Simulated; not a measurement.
# Rh4O4H4F4, r2SCAN: a self-consistent calculation at fixed positions

Program: an electronic-structure code (development build), plane waves with its own PAW datasets. The cell is a known structure type with other elements put in, then strained and with its atoms displaced. It was generated, and needn't be a real material.

## Input

Lengths are in Å, energies in eV and positions fractional. Keys for the starting density, mixing and convergence are left out.

```yaml
crystal:
  lattice:
    - [10.165988, -0.025982, -0.015394]
    - [-0.007907, 3.111968, 0.007191]
    - [-0.007099, 0.010897, 4.641867]
  atoms:
    - { symbol: Rh, position: [0.135795, 0.753236, 0.525963] }
    - { symbol: Rh, position: [0.362816, 0.254496, 0.032485] }
    - { symbol: Rh, position: [0.636754, 0.745539, 0.979149] }
    - { symbol: Rh, position: [0.855957, 0.243588, 0.45916] }
    - { symbol: O, position: [0.447185, 0.745935, 0.782704] }
    - { symbol: O, position: [0.050232, 0.245581, 0.275382] }
    - { symbol: O, position: [0.948905, 0.745244, 0.706296] }
    - { symbol: O, position: [0.553224, 0.246845, 0.209618] }
    - { symbol: H, position: [0.938434, 0.765376, 0.899598] }
    - { symbol: H, position: [0.55932, 0.250974, 0.413852] }
    - { symbol: H, position: [0.436088, 0.758508, 0.600619] }
    - { symbol: H, position: [0.063589, 0.255129, 0.092935] }
    - { symbol: F, position: [0.20116, 0.24545, 0.764529] }
    - { symbol: F, position: [0.301176, 0.756622, 0.277068] }
    - { symbol: F, position: [0.69968, 0.263531, 0.720234] }
    - { symbol: F, position: [0.797952, 0.771515, 0.235612] }
kpoints:
  mp_grid: { grid: [2, 6, 4], shift: [0.5, 0.0, 0.5] }
magnetization:
  spin_polarized: false
scf:
  occupations: { method: fermi_dirac }
  lower_state_search: "off"
hamiltonian:
  pseudopotentials: { kind: paw }
  xc: r2scan
basis:
  ecutwfc: 500
```

## Result

- Free energy: -31227.4827 eV per cell, -1951.7177 eV per atom (its zero depends on the PAW datasets)
- Energy extrapolated to zero smearing: -31227.3126 eV per cell
- Valence electrons: 124
- k-points at the start of the run: 24
- Spin: not polarised

Electrons near each atom are the smooth valence density's integral over a sphere (radii in Å: Rh 1.40, O 0.95, H 0.66, F 0.96). The spheres may overlap, only waves up to 11 Å⁻¹ are summed, and the values aren't ionic charges.

| Atom | Electrons |
|---|---|
| Rh 1 | 16.48 |
| Rh 2 | 16.47 |
| Rh 3 | 16.49 |
| Rh 4 | 16.61 |
| O 5 | 6.00 |
| O 6 | 5.99 |
| O 7 | 5.95 |
| O 8 | 5.93 |
| H 9 | 1.23 |
| H 10 | 1.10 |
| H 11 | 1.41 |
| H 12 | 1.39 |
| F 13 | 6.80 |
| F 14 | 6.80 |
| F 15 | 6.80 |
| F 16 | 6.85 |

Long-wave Fourier components of the smooth valence density, as its integral over the cell times exp(-iG·r), in electrons:

| h k l | d, Å | Re | Im |
|---|---|---|---|
| 1 0 0 | 10.166 | -0.60 | 0.53 |
| 2 0 0 | 5.083 | -10.9 | -0.25 |
| 0 0 1 | 4.642 | -0.73 | -2.22 |
| 1 0 -1 | 4.227 | -35.9 | -0.15 |
| 1 0 1 | 4.218 | -33.5 | -0.57 |
| 2 0 -1 | 3.433 | -7.98 | -0.73 |
| 2 0 1 | 3.422 | 11.2 | 0.40 |
| 3 0 0 | 3.389 | 0.08 | -1.65 |
| 0 1 0 | 3.112 | 0.73 | -0.07 |
| 1 -1 0 | 2.980 | 0.80 | -0.20 |
| 1 1 0 | 2.971 | 1.50 | 0.34 |
| 3 0 -1 | 2.741 | 29.7 | 1.29 |
| 3 0 1 | 2.733 | 29.4 | 1.39 |
| 2 -1 0 | 2.660 | -15.5 | -0.39 |

This state isn't known to be the ground state.
